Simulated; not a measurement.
# Cr2F6Tl2, PBE +U: a self-consistent calculation at fixed positions

Program: an electronic-structure code (development build), plane waves with its own PAW datasets. The cell is a known structure type with other elements put in, at an estimated volume. It was generated, and needn't be a real material.

## Input

Lengths are in Å, energies in eV and positions fractional. Keys for the starting density, mixing and convergence are left out.

```yaml
crystal:
  lattice:
    - [4.32040176, 0.0, 0.0]
    - [0.0, 4.32040176, 0.0]
    - [0.0, 0.0, 8.64080353]
  atoms:
    - { symbol: Cr, position: [0.0, 0.0, 0.0], spin: 4.0 }
    - { symbol: Cr, position: [0.0, 0.0, 0.5], spin: 4.0 }
    - { symbol: F, position: [0.5, 0.0, 0.0] }
    - { symbol: F, position: [0.5, 0.0, 0.5] }
    - { symbol: F, position: [0.0, 0.5, 0.0] }
    - { symbol: F, position: [0.0, 0.5, 0.5] }
    - { symbol: F, position: [0.0, 0.0, 0.25] }
    - { symbol: F, position: [0.0, 0.0, 0.75] }
    - { symbol: Tl, position: [0.5, 0.5, 0.25] }
    - { symbol: Tl, position: [0.5, 0.5, 0.75] }
kpoints:
  mp_grid: { grid: [4, 4, 2], shift: [0.5, 0.5, 0.0] }
magnetization:
  spin_polarized: true
scf:
  occupations: { method: fermi_dirac, width: 0.0137 }
hamiltonian:
  pseudopotentials: { kind: paw }
  xc: pbe
  hubbard:
    projectors: all-electron-ortho-atomic
    sites: [{ species: Cr, l: d, u_eff: 5.02 }]
basis:
  ecutwfc: 420
```

## Result

- Free energy: -34494.8214 eV per cell, -3449.4821 eV per atom (its zero depends on the PAW datasets)
- Energy extrapolated to zero smearing: -34494.8214 eV per cell
- Valence electrons: 96
- k-points at the start of the run: 16 (the crystal's symmetry wasn't imposed)
- Spin: collinear
- Total spin moment of the cell: about 8.0 μB

Electrons near each atom are the smooth valence density's integral over a sphere (radii in Å: Cr 1.40, F 0.96, Tl 1.40). The spheres may overlap, only waves up to 11 Å⁻¹ are summed, and the values aren't ionic charges. The spin moments are the program's own, from other spheres that don't overlap.

| Atom | Electrons | Spin moment, μB |
|---|---|---|
| Cr 1 | 12.94 | 3.31 |
| Cr 2 | 12.91 | 3.30 |
| F 3 | 6.70 | 0.03 |
| F 4 | 6.70 | 0.00 |
| F 5 | 6.70 | 0.03 |
| F 6 | 6.70 | 0.02 |
| F 7 | 6.70 | 0.01 |
| F 8 | 6.70 | 0.01 |
| Tl 9 | 11.10 | 0.00 |
| Tl 10 | 11.10 | 0.00 |

Long-wave Fourier components of the smooth valence density, as its integral over the cell times exp(-iG·r), in electrons:

| h k l | d, Å | Re | Im |
|---|---|---|---|
| 0 0 1 | 8.641 | 0.05 | 0.00 |
| 0 0 2 | 4.320 | 16.3 | 0.00 |
| 0 1 0 | 4.320 | 16.3 | 0.00 |
| 1 0 0 | 4.320 | 16.3 | 0.00 |
| 0 1 1 | 3.864 | 0.05 | 0.00 |
| 0 1 -1 | 3.864 | 0.05 | 0.00 |
| 0 1 2 | 3.055 | 21.7 | 0.00 |
| 0 1 -2 | 3.055 | 21.7 | 0.00 |
| 1 0 2 | 3.055 | 21.8 | 0.00 |
| 1 0 -2 | 3.055 | 21.8 | 0.00 |
| 1 1 0 | 3.055 | 21.8 | 0.00 |
| 1 -1 0 | 3.055 | 21.8 | 0.00 |
| 0 0 3 | 2.880 | 0.21 | 0.00 |
| 1 1 1 | 2.880 | -0.08 | 0.00 |

This state isn't known to be the ground state.
